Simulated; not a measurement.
# F5TiK2, r2SCAN +U: a self-consistent calculation at fixed positions

Program: an electronic-structure code (development build), plane waves with its own PAW datasets. The cell is a crystal's, with a point defect. It was generated, and needn't be a real material.

## Input

Lengths are in Å, energies in eV and positions fractional. Keys for the starting density, mixing and convergence are left out.

```yaml
crystal:
  lattice:
    - [5.945705, 0.03299, -0.022069]
    - [-2.944282, 4.817943, 0.016543]
    - [-0.017979, 0.005183, 4.618972]
  atoms:
    - { symbol: F, position: [0.186597, 0.28964, 0.258595] }
    - { symbol: F, position: [0.687654, 0.828563, 0.262258] }
    - { symbol: F, position: [0.793561, 0.156964, 0.759875] }
    - { symbol: F, position: [0.379043, 0.160039, 0.756644] }
    - { symbol: F, position: [0.855266, 0.689656, 0.764106] }
    - { symbol: Ti, position: [0.013089, 0.989459, 0.002217] }
    - { symbol: K, position: [0.352589, 0.664009, 0.725657] }
    - { symbol: K, position: [0.64841, 0.326828, 0.277642] }
kpoints:
  mp_grid: { grid: [4, 4, 4], shift: [0.5, 0.5, 0.0] }
magnetization:
  spin_polarized: true
scf:
  occupations: { method: fermi_dirac }
hamiltonian:
  pseudopotentials: { kind: paw }
  xc: r2scan
  hubbard:
    projectors: all-electron-ortho-atomic
    sites: [{ species: Ti, l: d, u_eff: 3.18 }]
basis:
  ecutwfc: 500
```

## Result

- Free energy: -9646.8541 eV per cell, -1205.8568 eV per atom (its zero depends on the PAW datasets)
- Energy extrapolated to zero smearing: -9646.8541 eV per cell
- Valence electrons: 65
- k-points at the start of the run: 32
- Spin: collinear
- Total spin moment of the cell: about 1.0 μB

Electrons near each atom are the smooth valence density's integral over a sphere (radii in Å: F 0.96, Ti 1.40, K 1.40). The spheres may overlap, only waves up to 11 Å⁻¹ are summed, and the values aren't ionic charges. The spin moments are the program's own, from other spheres that don't overlap.

| Atom | Electrons | Spin moment, μB |
|---|---|---|
| F 1 | 6.76 | -0.01 |
| F 2 | 6.73 | 0.01 |
| F 3 | 6.69 | 0.00 |
| F 4 | 6.71 | 0.00 |
| F 5 | 6.77 | -0.02 |
| Ti 6 | 11.25 | 0.66 |
| K 7 | 7.83 | 0.00 |
| K 8 | 7.85 | 0.00 |

Eigenvalues of the Hubbard occupation matrices (spin up; spin down):

- Ti 6 3d: 0.10 0.11 0.12 0.22 0.99; 0.05 0.09 0.10 0.11 0.20

Long-wave Fourier components of the smooth valence density, as its integral over the cell times exp(-iG·r), in electrons:

| h k l | d, Å | Re | Im |
|---|---|---|---|
| 1 0 0 | 5.090 | 1.97 | 6.47 |
| 1 -1 0 | 5.039 | 13.4 | 0.85 |
| 0 1 0 | 4.834 | 8.73 | -5.26 |
| 0 0 1 | 4.619 | 7.26 | 6.53 |
| 1 0 -1 | 3.430 | 6.24 | -1.05 |
| 1 -1 -1 | 3.418 | 3.55 | 6.05 |
| 1 0 1 | 3.412 | 11.9 | 0.60 |
| 1 -1 1 | 3.392 | 12.4 | -10.1 |
| 0 1 1 | 3.343 | 2.91 | 3.05 |
| 0 1 -1 | 3.336 | 14.1 | -2.08 |
| 2 -1 0 | 2.973 | 12.1 | -3.00 |
| 1 1 0 | 2.847 | 0.39 | 4.34 |
| 1 -2 0 | 2.820 | 11.7 | -3.16 |
| 2 0 0 | 2.545 | -8.56 | 4.41 |

This state isn't known to be the ground state.
